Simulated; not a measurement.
# Bi2S2Sb, r2SCAN: a self-consistent calculation at fixed positions

Program: an electronic-structure code (development build), plane waves with its own PAW datasets. The cell is a known structure type with other elements put in, at an estimated volume. It was generated, and needn't be a real material.

## Input

Lengths are in Å, energies in eV and positions fractional. Keys for the starting density, mixing and convergence are left out.

```yaml
crystal:
  lattice:
    - [4.097838, 0.0, 0.0]
    - [-2.048919, 3.548838, 0.0]
    - [-2.048919, 1.182946, 9.514596]
  atoms:
    - { symbol: Bi, position: [0.39806, 0.60194, 0.19418] }
    - { symbol: Bi, position: [0.60194, 0.39806, 0.80582] }
    - { symbol: S, position: [0.2116, 0.7884, 0.6348] }
    - { symbol: S, position: [0.7884, 0.2116, 0.3652] }
    - { symbol: Sb, position: [0.0, 0.0, 0.0] }
kpoints:
  mp_grid: { grid: [5, 5, 2], shift: [0.5, 0.5, 0.5] }
magnetization:
  spin_polarized: false
scf:
  occupations: { method: fermi_dirac }
  lower_state_search: "off"
hamiltonian:
  pseudopotentials: { kind: paw }
  xc: r2scan
basis:
  ecutwfc: 500
```

## Result

- Free energy: -33132.3682 eV per cell, -6626.4736 eV per atom (its zero depends on the PAW datasets)
- Energy extrapolated to zero smearing: -33132.2921 eV per cell
- Valence electrons: 57
- k-points at the start of the run: 15
- Spin: not polarised

Electrons near each atom are the smooth valence density's integral over a sphere (radii in Å: Bi 1.40, S 1.32, Sb 1.40). The spheres may overlap, only waves up to 11 Å⁻¹ are summed, and the values aren't ionic charges.

| Atom | Electrons |
|---|---|
| Bi 1 | 12.71 |
| Bi 2 | 12.71 |
| S 3 | 5.07 |
| S 4 | 5.07 |
| Sb 5 | 13.27 |

Long-wave Fourier components of the smooth valence density, as its integral over the cell times exp(-iG·r), in electrons:

| h k l | d, Å | Re | Im |
|---|---|---|---|
| 0 0 1 | 9.515 | 16.2 | 0.00 |
| 0 0 2 | 4.757 | -6.21 | 0.00 |
| 0 1 0 | 3.522 | -3.01 | 0.00 |
| 1 0 0 | 3.522 | -3.01 | 0.00 |
| 1 -1 -1 | 3.522 | -3.02 | 0.00 |
| 0 1 1 | 3.444 | 9.29 | 0.00 |
| 1 0 -1 | 3.444 | 9.29 | 0.00 |
| 1 -1 0 | 3.444 | 9.29 | 0.00 |
| 0 1 -1 | 3.178 | -1.33 | 0.00 |
| 1 0 1 | 3.178 | -1.33 | 0.00 |
| 1 -1 -2 | 3.178 | -1.35 | 0.00 |
| 0 0 3 | 3.171 | -0.44 | 0.00 |
| 0 1 2 | 3.014 | 29.5 | 0.00 |
| 1 0 -2 | 3.014 | 29.5 | 0.00 |

This state isn't known to be the ground state.
